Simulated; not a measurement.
# IrRb2F6, a composed functional: a self-consistent calculation at fixed positions

Program: an electronic-structure code (development build), plane waves with its own PAW datasets. The cell matches entry 2216659 of the Crystallography Open Database, at 1.044 times its volume per atom.

## Input

Lengths are in Å, energies in eV and positions fractional. Keys for the starting density, mixing and convergence are left out.

```yaml
crystal:
  lattice:
    - [6.05803281, 0.0, 0.0]
    - [-3.0290164, 5.24640979, 0.0]
    - [0.0, 0.0, 4.86312393]
  atoms:
    - { symbol: Ir, position: [0.0, 0.0, 0.5] }
    - { symbol: Rb, position: [0.6667, 0.3333, 0.20338] }
    - { symbol: Rb, position: [0.3333, 0.6667, 0.79662] }
    - { symbol: F, position: [0.15652, 0.313, 0.2798] }
    - { symbol: F, position: [0.687, 0.84352, 0.2798] }
    - { symbol: F, position: [0.15648, 0.84348, 0.2798] }
    - { symbol: F, position: [0.313, 0.15652, 0.7202] }
    - { symbol: F, position: [0.84352, 0.687, 0.7202] }
    - { symbol: F, position: [0.84348, 0.15648, 0.7202] }
kpoints:
  mp_grid: { grid: [4, 4, 4], shift: [0.0, 0.0, 0.0] }
magnetization:
  spin_polarized: false
scf:
  occupations: { method: fermi_dirac }
  lower_state_search: "off"
hamiltonian:
  pseudopotentials: { kind: paw }
  xc:
    exchange: { pbe: { weight: 1.0, kappa: 0.89, mu: 0.2575 } }
    correlation: lyp
basis:
  ecutwfc: 420
```

## Result

- Free energy: -23445.6467 eV per cell, -2605.0719 eV per atom (its zero depends on the PAW datasets)
- Energy extrapolated to zero smearing: -23445.5170 eV per cell
- Valence electrons: 77
- k-points at the start of the run: 24
- Spin: not polarised

Electrons near each atom are the smooth valence density's integral over a sphere (radii in Å: Ir 1.40, Rb 1.40, F 0.96). The spheres may overlap, only waves up to 11 Å⁻¹ are summed, and the values aren't ionic charges.

| Atom | Electrons |
|---|---|
| Ir 1 | 16.36 |
| Rb 2 | 7.43 |
| Rb 3 | 7.43 |
| F 4 | 6.70 |
| F 5 | 6.70 |
| F 6 | 6.70 |
| F 7 | 6.70 |
| F 8 | 6.70 |
| F 9 | 6.70 |

Long-wave Fourier components of the smooth valence density, as its integral over the cell times exp(-iG·r), in electrons:

| h k l | d, Å | Re | Im |
|---|---|---|---|
| 1 -1 0 | 5.246 | 16.5 | 0.00 |
| 0 1 0 | 5.246 | 16.5 | 0.00 |
| 1 0 0 | 5.246 | 16.5 | 0.00 |
| 0 0 1 | 4.863 | -16.7 | 0.00 |
| 1 -1 1 | 3.567 | -13.9 | 0.00 |
| 1 -1 -1 | 3.567 | -14.4 | 0.00 |
| 0 1 1 | 3.567 | -13.9 | 0.00 |
| 0 1 -1 | 3.567 | -14.4 | 0.00 |
| 1 0 1 | 3.567 | -14.4 | 0.00 |
| 1 0 -1 | 3.567 | -13.9 | 0.00 |
| 1 -2 0 | 3.029 | 7.60 | 0.01 |
| 2 -1 0 | 3.029 | 7.60 | -0.01 |
| 1 1 0 | 3.029 | 7.60 | 0.01 |
| 2 -2 0 | 2.623 | -9.84 | 0.00 |

This state isn't known to be the ground state.
